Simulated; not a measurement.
# Al2Cl6, PBE: a self-consistent calculation at fixed positions

Program: an electronic-structure code (development build), plane waves with its own PAW datasets. The cell is a known structure type with other elements put in, then strained and with its atoms displaced. It was generated, and needn't be a real material.

## Input

Lengths are in Å, energies in eV and positions fractional. Keys for the starting density, mixing and convergence are left out.

```yaml
crystal:
  lattice:
    - [6.390758, -0.02041, 0.051753]
    - [-3.213055, 5.5117, 0.027909]
    - [-3.157724, 1.896291, 5.295681]
  atoms:
    - { symbol: Al, position: [0.005147, 0.99606, 0.999072] }
    - { symbol: Al, position: [0.504294, 0.510244, 0.506599] }
    - { symbol: Cl, position: [0.681469, 0.750037, 0.765367] }
    - { symbol: Cl, position: [0.261825, 0.183257, 0.757342] }
    - { symbol: Cl, position: [0.824901, 0.317141, 0.742706] }
    - { symbol: Cl, position: [0.342273, 0.260556, 0.251913] }
    - { symbol: Cl, position: [0.755731, 0.830409, 0.253498] }
    - { symbol: Cl, position: [0.190237, 0.688731, 0.256411] }
kpoints:
  mp_grid: { grid: [4, 4, 4], shift: [0.0, 0.0, 0.0] }
magnetization:
  spin_polarized: false
scf:
  occupations: { method: fermi_dirac }
  lower_state_search: "off"
hamiltonian:
  pseudopotentials: { kind: paw }
  xc: pbe
basis:
  ecutwfc: 420
```

## Result

- Free energy: -7562.1009 eV per cell, -945.2626 eV per atom (its zero depends on the PAW datasets)
- Energy extrapolated to zero smearing: -7562.1009 eV per cell
- Valence electrons: 48
- k-points at the start of the run: 36
- Spin: not polarised

Electrons near each atom are the smooth valence density's integral over a sphere (radii in Å: Al 1.40, Cl 1.28). The spheres may overlap, only waves up to 11 Å⁻¹ are summed, and the values aren't ionic charges.

| Atom | Electrons |
|---|---|
| Al 1 | 2.40 |
| Al 2 | 2.34 |
| Cl 3 | 6.32 |
| Cl 4 | 6.33 |
| Cl 5 | 6.29 |
| Cl 6 | 6.27 |
| Cl 7 | 6.31 |
| Cl 8 | 6.32 |

Long-wave Fourier components of the smooth valence density, as the integral over the cell of the density times exp(-iG·r), in electrons:

| h k l | d, Å | Re | Im |
|---|---|---|---|
| 0 0 1 | 5.302 | 0.13 | 0.02 |
| 1 0 0 | 5.245 | -1.02 | 0.20 |
| 1 -1 -1 | 5.226 | 1.16 | -0.20 |
| 0 1 0 | 5.167 | 0.22 | -0.03 |
| 0 1 1 | 4.566 | 11.0 | -0.04 |
| 1 -1 0 | 4.556 | 10.4 | -0.21 |
| 1 0 -1 | 4.479 | 9.93 | -0.48 |
| 1 0 1 | 3.262 | -5.47 | 0.52 |
| 1 -1 -2 | 3.224 | -4.87 | -1.08 |
| 2 -1 -1 | 3.195 | -8.50 | 0.49 |
| 0 1 -1 | 3.193 | -5.20 | 0.35 |
| 1 -2 -1 | 3.190 | -8.43 | 0.10 |
| 1 1 0 | 3.171 | -7.22 | 1.00 |
| 0 1 2 | 2.778 | -0.99 | 0.36 |

This state isn't known to be the ground state.
